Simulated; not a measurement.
# LaCo2Si2, PBE: a self-consistent calculation at fixed positions

Program: an electronic-structure code (development build), plane waves with its own PAW datasets. The cell is a known structure type with other elements put in, then strained and with its atoms displaced. It was generated, and needn't be a real material.

## Input

Lengths are in Å, energies in eV and positions fractional. Keys for the starting density, mixing and convergence are left out.

```yaml
crystal:
  lattice:
    - [0.079682, 4.176473, 0.173741]
    - [3.863356, 0.079682, 0.020812]
    - [1.942121, 1.882657, -5.608988]
  atoms:
    - { symbol: La, position: [0.007868, 0.990933, 0.002305] }
    - { symbol: Co, position: [0.748583, 0.250301, 0.500189] }
    - { symbol: Co, position: [0.250602, 0.742683, 0.501211] }
    - { symbol: Si, position: [0.369601, 0.378547, 0.244337] }
    - { symbol: Si, position: [0.637487, 0.616148, 0.753468] }
kpoints:
  mp_grid: { grid: [5, 5, 3], shift: [0.0, 0.0, 0.0] }
magnetization:
  spin_polarized: false
scf:
  occupations: { method: fermi_dirac, width: 0.0441 }
  lower_state_search: "off"
hamiltonian:
  pseudopotentials: { kind: paw }
  xc: pbe
basis:
  ecutwfc: 420
```

## Result

- Free energy: -17776.1967 eV per cell, -3555.2393 eV per atom (its zero depends on the PAW datasets)
- Energy extrapolated to zero smearing: -17776.1809 eV per cell
- Valence electrons: 53
- k-points at the start of the run: 38
- Spin: not polarised

Electrons near each atom are the smooth valence density's integral over a sphere (radii in Å: La 1.40, Co 1.39, Si 1.40). The spheres may overlap, only waves up to 11 Å⁻¹ are summed, and the values aren't ionic charges.

| Atom | Electrons |
|---|---|
| La 1 | 8.22 |
| Co 2 | 16.56 |
| Co 3 | 16.56 |
| Si 4 | 3.40 |
| Si 5 | 3.40 |

Long-wave Fourier components of the smooth valence density, as its integral over the cell times exp(-iG·r), in electrons:

| h k l | d, Å | Re | Im |
|---|---|---|---|
| 0 0 1 | 5.691 | -22.9 | 0.02 |
| 1 0 0 | 4.020 | 3.18 | -0.25 |
| 1 0 1 | 3.807 | 3.12 | -0.32 |
| 0 1 0 | 3.665 | 2.21 | 0.25 |
| 0 1 1 | 3.647 | 3.57 | 0.19 |
| 1 0 -1 | 2.929 | 5.44 | -0.18 |
| 1 1 1 | 2.888 | -19.1 | -0.52 |
| 0 0 2 | 2.845 | 26.2 | -0.35 |
| 1 -1 0 | 2.777 | -19.1 | 0.05 |
| 0 1 -1 | 2.717 | 4.90 | 0.26 |
| 0 1 2 | 2.695 | 3.80 | 0.12 |
| 1 0 2 | 2.693 | 3.83 | -0.26 |
| 1 1 0 | 2.645 | 26.5 | 0.60 |
| 1 -1 -1 | 2.547 | 25.6 | -0.59 |

This state isn't known to be the ground state.
